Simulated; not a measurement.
# Sn5Au5Mg5, PBE: a self-consistent calculation at fixed positions

Program: an electronic-structure code (development build), plane waves with its own PAW datasets. The cell is a slab in vacuum. It was generated, and needn't be a real material.

## Input

Lengths are in Å, energies in eV and positions fractional. Keys for the starting density, mixing and convergence are left out.

```yaml
crystal:
  lattice:
    - [4.559375, 0.0, 0.0]
    - [2.341843, 3.878983, 0.0]
    - [0.0, 0.0, 26.227086]
  atoms:
    - { symbol: Sn, position: [0.046265, 0.098994, 0.032725] }
    - { symbol: Sn, position: [0.370626, 0.469181, 0.175167] }
    - { symbol: Sn, position: [0.709477, 0.785971, 0.323483] }
    - { symbol: Sn, position: [0.996829, 0.234721, 0.458462] }
    - { symbol: Sn, position: [0.316235, 0.449818, 0.61269] }
    - { symbol: Au, position: [0.431039, 0.551951, 0.086314] }
    - { symbol: Au, position: [0.742699, 0.720633, 0.211695] }
    - { symbol: Au, position: [0.042574, 0.083725, 0.351435] }
    - { symbol: Au, position: [0.40282, 0.392962, 0.505326] }
    - { symbol: Au, position: [0.606695, 0.867112, 0.653185] }
    - { symbol: Mg, position: [0.79795, 0.736744, 0.109796] }
    - { symbol: Mg, position: [0.115757, 0.086778, 0.255592] }
    - { symbol: Mg, position: [0.352614, 0.450219, 0.388159] }
    - { symbol: Mg, position: [0.658003, 0.831563, 0.519942] }
    - { symbol: Mg, position: [0.047277, 0.091213, 0.668921] }
kpoints:
  mp_grid: { grid: [5, 5, 1], shift: [0.0, 0.5, 0.0] }
magnetization:
  spin_polarized: false
scf:
  occupations: { method: fermi_dirac }
  lower_state_search: "off"
hamiltonian:
  pseudopotentials: { kind: paw }
  xc: pbe
basis:
  ecutwfc: 420
```

## Result

- Free energy: -105486.9366 eV per cell, -7032.4624 eV per atom (its zero depends on the PAW datasets)
- Energy extrapolated to zero smearing: -105486.8343 eV per cell
- Valence electrons: 215
- k-points at the start of the run: 13
- Spin: not polarised

Electrons near each atom are the smooth valence density's integral over a sphere (radii in Å: Sn 1.40, Au 1.40, Mg 1.40). The spheres may overlap, only waves up to 11 Å⁻¹ are summed, and the values aren't ionic charges.

| Atom | Electrons |
|---|---|
| Sn 1 | 12.17 |
| Sn 2 | 12.51 |
| Sn 3 | 12.39 |
| Sn 4 | 12.36 |
| Sn 5 | 12.35 |
| Au 6 | 18.19 |
| Au 7 | 18.02 |
| Au 8 | 18.11 |
| Au 9 | 18.10 |
| Au 10 | 18.06 |
| Mg 11 | 9.31 |
| Mg 12 | 9.04 |
| Mg 13 | 8.97 |
| Mg 14 | 9.31 |
| Mg 15 | 9.28 |

Long-wave Fourier components of the smooth valence density, as its integral over the cell times exp(-iG·r), in electrons:

| h k l | d, Å | Re | Im |
|---|---|---|---|
| 0 0 1 | 26.227 | -45.4 | -62.0 |
| 0 0 2 | 13.114 | 7.05 | -47.9 |
| 0 0 3 | 8.742 | 13.6 | -9.15 |
| 0 0 4 | 6.557 | -18.5 | -0.95 |
| 0 0 5 | 5.245 | -16.8 | -24.1 |
| 0 0 6 | 4.371 | 39.2 | -12.5 |
| 1 1 0 | 3.958 | -1.80 | -5.25 |
| 1 1 1 | 3.914 | 6.20 | -13.7 |
| 1 1 -1 | 3.914 | 23.8 | -2.52 |
| 1 0 0 | 3.903 | -9.89 | -3.89 |
| 0 1 0 | 3.879 | -4.13 | 6.07 |
| 1 0 1 | 3.861 | 10.1 | -4.94 |
| 1 0 -1 | 3.861 | 0.27 | 15.7 |
| 0 1 1 | 3.837 | 1.96 | 28.8 |

This state isn't known to be the ground state.
